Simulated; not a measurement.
# SnOYb3, a composed functional: a self-consistent calculation at fixed positions

Program: an electronic-structure code (development build), plane waves with its own PAW datasets. The cell matches entry 1535981 of the Crystallography Open Database, at 0.998 times its volume per atom.

## Input

Lengths are in Å, energies in eV and positions fractional. Keys for the starting density, mixing and convergence are left out.

```yaml
crystal:
  lattice:
    - [4.833986, 0.0, 0.0]
    - [0.0, 4.833986, 0.0]
    - [0.0, 0.0, 4.833986]
  atoms:
    - { symbol: Sn, position: [0.0, 0.0, 0.0] }
    - { symbol: O, position: [0.5, 0.5, 0.5] }
    - { symbol: Yb, position: [0.0, 0.5, 0.5] }
    - { symbol: Yb, position: [0.5, 0.0, 0.5] }
    - { symbol: Yb, position: [0.5, 0.5, 0.0] }
kpoints:
  mp_grid: { grid: [4, 4, 4], shift: [0.5, 0.5, 0.5] }
magnetization:
  spin_polarized: false
scf:
  occupations: { method: fermi_dirac }
  lower_state_search: standard
hamiltonian:
  pseudopotentials: { kind: paw }
  xc: { exchange: r2scan, correlation: pbesol }
basis:
  ecutwfc: 500
```

## Result

- Free energy: -48076.0426 eV per cell, -9615.2085 eV per atom (its zero depends on the PAW datasets)
- Energy extrapolated to zero smearing: -48075.9882 eV per cell
- Valence electrons: 92
- k-points at the start of the run: 4
- Spin: not polarised

Electrons near each atom are the smooth valence density's integral over a sphere (radii in Å: Sn 1.40, O 0.95, Yb 1.40). The spheres may overlap, only waves up to 11 Å⁻¹ are summed, and the values aren't ionic charges.

| Atom | Electrons |
|---|---|
| Sn 1 | 12.33 |
| O 2 | 5.73 |
| Yb 3 | 22.10 |
| Yb 4 | 22.10 |
| Yb 5 | 22.10 |

Long-wave Fourier components of the smooth valence density, as its integral over the cell times exp(-iG·r), in electrons:

| h k l | d, Å | Re | Im |
|---|---|---|---|
| 0 0 1 | 4.834 | -14.4 | 0.00 |
| 0 1 0 | 4.834 | -14.4 | 0.00 |
| 1 0 0 | 4.834 | -14.4 | 0.00 |
| 0 1 1 | 3.418 | -3.68 | 0.00 |
| 0 1 -1 | 3.418 | -3.68 | 0.00 |
| 1 0 1 | 3.418 | -3.68 | 0.00 |
| 1 0 -1 | 3.418 | -3.68 | 0.00 |
| 1 1 0 | 3.418 | -3.68 | 0.00 |
| 1 -1 0 | 3.418 | -3.68 | 0.00 |
| 1 1 1 | 2.791 | 50.6 | 0.00 |
| 1 1 -1 | 2.791 | 50.6 | 0.00 |
| 1 -1 1 | 2.791 | 50.6 | 0.00 |
| 1 -1 -1 | 2.791 | 50.6 | 0.00 |
| 0 0 2 | 2.417 | 53.2 | 0.00 |

This state isn't known to be the ground state.
